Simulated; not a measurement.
# AuO6Ni3, a composed functional: a self-consistent calculation at fixed positions

Program: an electronic-structure code (development build), plane waves with its own PAW datasets. The cell is a known structure type with other elements put in, at an estimated volume. It was generated, and needn't be a real material.

## Input

Lengths are in Å, energies in eV and positions fractional. Keys for the starting density, mixing and convergence are left out.

```yaml
crystal:
  lattice:
    - [3.213202, 0.0, 0.0]
    - [-0.06964, 4.854045, 0.0]
    - [-1.369973, -0.118857, 5.940872]
  atoms:
    - { symbol: Au, position: [0.0, 0.0, 0.0] }
    - { symbol: O, position: [0.13, 0.797, 0.793] }
    - { symbol: O, position: [0.87, 0.203, 0.207] }
    - { symbol: O, position: [0.162, 0.303, 0.885] }
    - { symbol: O, position: [0.838, 0.697, 0.115] }
    - { symbol: Ni, position: [0.0, 0.0, 0.5] }
    - { symbol: Ni, position: [0.3886, 0.4763, 0.2362] }
    - { symbol: Ni, position: [0.6114, 0.5237, 0.7638] }
    - { symbol: O, position: [0.484, 0.741, 0.478] }
    - { symbol: O, position: [0.516, 0.259, 0.522] }
kpoints:
  mp_grid: { grid: [6, 4, 3], shift: [0.0, 0.0, 0.5] }
magnetization:
  spin_polarized: false
scf:
  occupations: { method: fermi_dirac }
  lower_state_search: "off"
hamiltonian:
  pseudopotentials: { kind: paw }
  xc: { exchange: r2scan, correlation: pbe }
basis:
  ecutwfc: 500
```

## Result

- Free energy: -34092.6136 eV per cell, -3409.2614 eV per atom (its zero depends on the PAW datasets)
- Energy extrapolated to zero smearing: -34092.4857 eV per cell
- Valence electrons: 109
- k-points at the start of the run: 38
- Spin: not polarised

Electrons near each atom are the smooth valence density's integral over a sphere (radii in Å: Au 1.40, O 0.95, Ni 1.38). The spheres may overlap, only waves up to 11 Å⁻¹ are summed, and the values aren't ionic charges.

| Atom | Electrons |
|---|---|
| Au 1 | 20.30 |
| O 2 | 5.95 |
| O 3 | 5.95 |
| O 4 | 5.87 |
| O 5 | 5.87 |
| Ni 6 | 17.82 |
| Ni 7 | 17.92 |
| Ni 8 | 17.92 |
| O 9 | 5.65 |
| O 10 | 5.65 |

Long-wave Fourier components of the smooth valence density, as its integral over the cell times exp(-iG·r), in electrons:

| h k l | d, Å | Re | Im |
|---|---|---|---|
| 0 0 1 | 5.941 | 3.08 | 0.00 |
| 0 1 0 | 4.853 | -1.16 | 0.00 |
| 0 1 -1 | 3.796 | 1.12 | 0.00 |
| 0 1 1 | 3.722 | -10.7 | 0.00 |
| 1 0 0 | 3.131 | 6.59 | 0.00 |
| 1 0 -1 | 3.069 | 16.6 | 0.00 |
| 0 0 2 | 2.970 | 0.35 | 0.00 |
| 1 -1 0 | 2.653 | 45.1 | 0.00 |
| 1 1 0 | 2.609 | 39.7 | 0.00 |
| 1 -1 -1 | 2.603 | -14.3 | 0.00 |
| 1 1 -1 | 2.585 | -21.6 | 0.00 |
| 0 1 -2 | 2.556 | 42.9 | 0.00 |
| 1 0 1 | 2.544 | 1.93 | 0.00 |
| 0 1 2 | 2.511 | 43.9 | 0.00 |

This state isn't known to be the ground state.
